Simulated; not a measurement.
# Nb8Mn2Se14S, r2SCAN: a self-consistent calculation at fixed positions

Program: an electronic-structure code (development build), plane waves with its own PAW datasets. The cell is a crystal's, with a point defect. It was generated, and needn't be a real material.

## Input

Lengths are in Å, energies in eV and positions fractional. Keys for the starting density, mixing and convergence are left out.

```yaml
crystal:
  lattice:
    - [-0.009999, 7.739128, 0.013996]
    - [6.316661, -1.942914, -0.050891]
    - [3.025036, 3.845602, -11.163689]
  atoms:
    - { symbol: Nb, position: [0.022169, 0.241607, 0.074519], spin: 1.0 }
    - { symbol: Nb, position: [0.528244, 0.236732, 0.070731], spin: 1.0 }
    - { symbol: Nb, position: [0.469527, 0.766605, 0.928769], spin: 1.0 }
    - { symbol: Nb, position: [0.989011, 0.756326, 0.915024], spin: 1.0 }
    - { symbol: Nb, position: [0.481538, 0.642158, 0.339059], spin: 1.0 }
    - { symbol: Nb, position: [0.989979, 0.632535, 0.348182], spin: 1.0 }
    - { symbol: Nb, position: [0.012372, 0.356441, 0.651902], spin: 1.0 }
    - { symbol: Nb, position: [0.503354, 0.354321, 0.66274], spin: 1.0 }
    - { symbol: Mn, position: [0.251085, 0.003921, 0.496594], spin: 4.5 }
    - { symbol: Mn, position: [0.747747, 0.998796, 0.495815], spin: 4.5 }
    - { symbol: Se, position: [0.327024, 0.933005, 0.307553] }
    - { symbol: Se, position: [0.827893, 0.934705, 0.312271] }
    - { symbol: Se, position: [0.160683, 0.056874, 0.699335] }
    - { symbol: Se, position: [0.670065, 0.085046, 0.699625] }
    - { symbol: Se, position: [0.194639, 0.506668, 0.855518] }
    - { symbol: Se, position: [0.693181, 0.516649, 0.862905] }
    - { symbol: Se, position: [0.293908, 0.480337, 0.142665] }
    - { symbol: Se, position: [0.800658, 0.482247, 0.146002] }
    - { symbol: Se, position: [0.409491, 0.700574, 0.547144] }
    - { symbol: Se, position: [0.89171, 0.704417, 0.551882] }
    - { symbol: Se, position: [0.097532, 0.286929, 0.451142] }
    - { symbol: Se, position: [0.59684, 0.298325, 0.443984] }
    - { symbol: Se, position: [0.247413, 0.012247, 0.003763] }
    - { symbol: Se, position: [0.75296, 0.99621, 0.995454] }
    - { symbol: S, position: [0.307739, 0.834616, 0.135552] }
kpoints:
  mp_grid: { grid: [3, 3, 2], shift: [0.5, 0.5, 0.0] }
magnetization:
  spin_polarized: true
scf:
  occupations: { method: cold, width: 0.072 }
hamiltonian:
  pseudopotentials: { kind: paw }
  xc: r2scan
total_charge: 1
basis:
  ecutwfc: 500
```

## Result

- Free energy: -121937.8869 eV per cell, -4877.5155 eV per atom (its zero depends on the PAW datasets)
- Energy extrapolated to zero smearing: -121937.8862 eV per cell
- Valence electrons: 363
- k-points at the start of the run: 10
- Spin: collinear

Electrons near each atom are the smooth valence density's integral over a sphere (radii in Å: Nb 1.40, Mn 1.40, Se 1.40, S 1.32). The spheres may overlap, only waves up to 11 Å⁻¹ are summed, and the values aren't ionic charges. The spin moments are the program's own, from other spheres that don't overlap.

| Atom | Electrons | Spin moment, μB |
|---|---|---|
| Nb 1 | 11.10 | 1.20 |
| Nb 2 | 11.19 | 0.95 |
| Nb 3 | 11.15 | -0.97 |
| Nb 4 | 11.07 | 1.31 |
| Nb 5 | 11.12 | 1.43 |
| Nb 6 | 11.13 | 1.28 |
| Nb 7 | 11.16 | 1.34 |
| Nb 8 | 11.09 | 1.40 |
| Mn 9 | 14.24 | 4.01 |
| Mn 10 | 14.29 | 3.95 |
| Se 11 | 15.41 | -0.04 |
| Se 12 | 15.25 | -0.03 |
| Se 13 | 15.23 | -0.04 |
| Se 14 | 15.24 | -0.03 |
| Se 15 | 15.11 | -0.04 |
| Se 16 | 15.13 | -0.01 |
| Se 17 | 15.25 | 0.00 |
| Se 18 | 15.06 | -0.03 |
| Se 19 | 15.20 | -0.02 |
| Se 20 | 15.19 | -0.01 |
| Se 21 | 15.25 | -0.01 |
| Se 22 | 15.16 | 0.00 |
| Se 23 | 15.44 | 0.00 |
| Se 24 | 15.15 | 0.00 |
| S 25 | 5.87 | 0.02 |

Long-wave Fourier components of the smooth valence density, as its integral over the cell times exp(-iG·r), in electrons:

| h k l | d, Å | Re | Im |
|---|---|---|---|
| 0 0 1 | 11.148 | -18.9 | -4.34 |
| 1 0 1 | 7.168 | -5.49 | -1.90 |
| 1 0 0 | 6.841 | -1.01 | -5.25 |
| 0 1 0 | 6.082 | 12.7 | 0.29 |
| 0 1 1 | 6.069 | -4.95 | -0.45 |
| 1 -1 0 | 5.693 | -3.37 | -0.38 |
| 0 0 2 | 5.574 | 51.6 | 1.36 |
| 1 0 2 | 5.451 | -5.59 | 2.26 |
| 1 -1 1 | 5.207 | -3.74 | 3.54 |
| 1 0 -1 | 5.040 | 2.28 | -6.40 |
| 1 -1 -1 | 4.944 | -5.45 | -5.54 |
| 0 1 -1 | 4.821 | -28.0 | 2.09 |
| 0 1 2 | 4.803 | -19.0 | 0.97 |
| 1 1 1 | 4.221 | -3.81 | -1.57 |

This state isn't known to be the ground state.
